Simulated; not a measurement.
# Al4C4Mg2, a composed functional: a self-consistent calculation at fixed positions

Program: an electronic-structure code (development build), plane waves with its own PAW datasets. The cell is strained, with displaced atoms. It was generated, and needn't be a real material.

## Input

Lengths are in Å, energies in eV and positions fractional. Keys for the starting density, mixing and convergence are left out.

```yaml
crystal:
  lattice:
    - [5.096317, 2.867929, -0.070577]
    - [-1.681466, 2.837953, 0.013091]
    - [3.316831, -0.000578, 5.857834]
  atoms:
    - { symbol: Al, position: [0.513918, 0.249056, 0.347972] }
    - { symbol: Al, position: [0.034123, 0.680026, 0.356002] }
    - { symbol: Al, position: [0.037265, 0.311726, 0.630472] }
    - { symbol: Al, position: [0.555552, 0.812517, 0.591699] }
    - { symbol: C, position: [0.308244, 0.313105, 0.704481] }
    - { symbol: C, position: [0.845963, 0.874881, 0.722914] }
    - { symbol: C, position: [0.228872, 0.160839, 0.247553] }
    - { symbol: C, position: [0.684296, 0.677349, 0.274677] }
    - { symbol: Mg, position: [0.974874, 0.948175, 0.981966] }
    - { symbol: Mg, position: [0.507756, 0.536604, 0.992239] }
kpoints:
  mp_grid: { grid: [4, 6, 3], shift: [0.0, 0.5, 0.0] }
magnetization:
  spin_polarized: false
scf:
  occupations: { method: fermi_dirac }
  lower_state_search: "off"
hamiltonian:
  pseudopotentials: { kind: paw }
  xc: { exchange: r2scan, correlation: pbe }
basis:
  ecutwfc: 500
```

## Result

- Free energy: -7021.3457 eV per cell, -702.1346 eV per atom (its zero depends on the PAW datasets)
- Energy extrapolated to zero smearing: -7021.3457 eV per cell
- Valence electrons: 48
- k-points at the start of the run: 36
- Spin: not polarised

Electrons near each atom are the smooth valence density's integral over a sphere (radii in Å: Al 1.40, C 1.06, Mg 1.40). The spheres may overlap, only waves up to 11 Å⁻¹ are summed, and the values aren't ionic charges.

| Atom | Electrons |
|---|---|
| Al 1 | 3.55 |
| Al 2 | 3.01 |
| Al 3 | 3.49 |
| Al 4 | 3.13 |
| C 5 | 3.98 |
| C 6 | 4.04 |
| C 7 | 4.01 |
| C 8 | 4.17 |
| Mg 9 | 9.12 |
| Mg 10 | 9.00 |

Long-wave Fourier components of the smooth valence density, as its integral over the cell times exp(-iG·r), in electrons:

| h k l | d, Å | Re | Im |
|---|---|---|---|
| 0 0 1 | 5.898 | 10.2 | 0.68 |
| 1 0 0 | 5.288 | -0.32 | 0.99 |
| 1 0 1 | 5.189 | -0.04 | 4.25 |
| 1 0 -1 | 3.299 | 0.36 | -0.65 |
| 1 0 2 | 3.227 | -2.14 | 2.38 |
| 0 1 0 | 3.182 | 0.64 | 3.48 |
| 0 1 -1 | 3.170 | -0.24 | 2.60 |
| 0 0 2 | 2.949 | 4.22 | 0.76 |
| 2 0 1 | 2.923 | 6.77 | 3.81 |
| 1 -1 1 | 2.900 | 9.71 | 1.13 |
| 1 1 0 | 2.845 | 6.61 | 2.09 |
| 2 0 0 | 2.644 | 8.00 | 2.28 |
| 1 -1 0 | 2.621 | 21.5 | -0.38 |
| 2 0 2 | 2.594 | 19.6 | 3.23 |

This state isn't known to be the ground state.
